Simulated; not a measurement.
# MgPd, a composed functional: a self-consistent calculation at fixed positions

Program: an electronic-structure code (development build), plane waves with its own PAW datasets. The cell matches entry 1522945 of the Crystallography Open Database, at 1.010 times its volume per atom.

## Input

Lengths are in Å, energies in eV and positions fractional. Keys for the starting density, mixing and convergence are left out.

```yaml
crystal:
  lattice:
    - [3.130711, 0.0, 0.0]
    - [0.0, 3.130711, 0.0]
    - [0.0, 0.0, 3.130711]
  atoms:
    - { symbol: Mg, position: [0.0, 0.0, 0.0] }
    - { symbol: Pd, position: [0.5, 0.5, 0.5] }
kpoints:
  mp_grid: { grid: [4, 4, 4], shift: [0, 0, 0] }
magnetization:
  spin_polarized: false
scf:
  occupations: { method: fermi_dirac }
hamiltonian:
  pseudopotentials: { kind: paw }
  xc:
    exchange: pbe
    correlation: pbe
    exx: { coeff: 0.125, omega: 0.315 }
basis:
  ecutwfc: 420
```

## Result

The hybrid ran on the mesh above. Its free energy and density were then corrected to a 6×6×6 mesh, by adding the change that a PBE run showed between the two meshes.

- Free energy: -8899.4792 eV per cell, -4449.7396 eV per atom (its zero depends on the PAW datasets)
- Valence electrons: 28
- k-points at the start of the run: 10
- Spin: not polarised

Electrons near each atom are the smooth valence density's integral over a sphere (radii in Å: Mg 1.40, Pd 1.40). The spheres may overlap, only waves up to 11 Å⁻¹ are summed, and the values aren't ionic charges.

| Atom | Electrons |
|---|---|
| Mg 1 | 9.30 |
| Pd 2 | 17.37 |

Long-wave Fourier components of the smooth valence density, as its integral over the cell times exp(-iG·r), in electrons:

| h k l | d, Å | Re | Im |
|---|---|---|---|
| 0 0 1 | 3.131 | -4.82 | 0.00 |
| 0 1 0 | 3.131 | -4.82 | 0.00 |
| 1 0 0 | 3.131 | -4.82 | 0.00 |
| 0 1 1 | 2.214 | 14.6 | 0.00 |
| 0 1 -1 | 2.214 | 14.6 | 0.00 |
| 1 0 1 | 2.214 | 14.6 | 0.00 |
| 1 0 -1 | 2.214 | 14.6 | 0.00 |
| 1 1 0 | 2.214 | 14.6 | 0.00 |
| 1 -1 0 | 2.214 | 14.6 | 0.00 |
| 1 1 1 | 1.808 | -0.88 | 0.00 |
| 1 1 -1 | 1.808 | -0.88 | 0.00 |
| 1 -1 1 | 1.808 | -0.88 | 0.00 |
| 1 -1 -1 | 1.808 | -0.88 | 0.00 |
| 0 0 2 | 1.565 | 9.46 | 0.00 |

This state isn't known to be the ground state.
